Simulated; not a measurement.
# SeEu, PBE with spin-orbit coupling: a self-consistent calculation at fixed positions

Program: an electronic-structure code (development build), plane waves with its own PAW datasets. The cell is strained, with displaced atoms. It was generated, and needn't be a real material.

## Input

Lengths are in Å, energies in eV and positions fractional. Keys for the starting density, mixing and convergence are left out.

```yaml
crystal:
  lattice:
    - [0.141507, 3.039504, 3.130603]
    - [3.072005, 0.183644, 3.088465]
    - [3.287556, 3.212919, -0.031908]
  atoms:
    - { symbol: Se, position: [0.5057, 0.522176, 0.475183] }
    - { symbol: Eu, position: [0.038386, 0.993839, 0.99329], spin: 7, spin_axis: [0.27091, 0.72902, 0.6286] }
kpoints:
  mp_grid: { grid: [5, 5, 5], shift: [0.0, 0.0, 0.5] }
magnetization:
  noncollinear: true
  spin_orbit: true
scf:
  occupations: { method: cold, width: 0.1121 }
hamiltonian:
  pseudopotentials: { kind: paw_fr }
  xc: pbe
basis:
  ecutwfc: 420
```

## Result

- Free energy: -14248.9483 eV per cell, -7124.4742 eV per atom (its zero depends on the PAW datasets)
- Energy extrapolated to zero smearing: -14248.9609 eV per cell
- Valence electrons: 33
- k-points at the start of the run: 125
- Spin: spinor wavefunctions
- Total spin moment of the cell: about (-4.3, 4.5, 3.1) μB

Electrons near each atom are the smooth valence density's integral over a sphere (radii in Å: Se 1.40, Eu 1.40). The spheres may overlap, only waves up to 11 Å⁻¹ are summed, and the values aren't ionic charges. The spin moments are the program's own, under a smooth weight round each atom that overlaps its neighbours', so an atom can show some of a neighbour's spin and they needn't add up to the total.

| Atom | Electrons | Spin moment (x, y, z), μB |
|---|---|---|
| Se 1 | 15.10 | 0.03, -0.03, -0.02 |
| Eu 2 | 14.80 | -3.93, 4.18, 2.83 |

Long-wave Fourier components of the smooth valence density, as its integral over the cell times exp(-iG·r), in electrons:

| h k l | d, Å | Re | Im |
|---|---|---|---|
| 0 0 1 | 3.727 | -0.82 | -1.45 |
| 1 1 1 | 3.678 | -1.11 | -1.59 |
| 1 0 0 | 3.454 | -1.33 | -2.18 |
| 0 1 0 | 3.392 | -0.92 | 2.06 |
| 1 1 0 | 3.125 | 21.0 | -3.99 |
| 0 1 1 | 3.092 | 21.1 | 1.00 |
| 1 0 1 | 3.019 | 20.5 | -0.61 |
| 1 1 2 | 2.298 | 16.1 | 0.34 |
| 1 0 -1 | 2.225 | 15.2 | -3.62 |
| 2 1 1 | 2.177 | 14.7 | -3.14 |
| 1 2 1 | 2.172 | 15.1 | -2.16 |
| 0 1 -1 | 2.165 | 14.8 | -2.46 |
| 1 -1 0 | 2.045 | 13.9 | -0.90 |
| 0 1 2 | 1.938 | -1.62 | -0.58 |

This state isn't known to be the ground state.
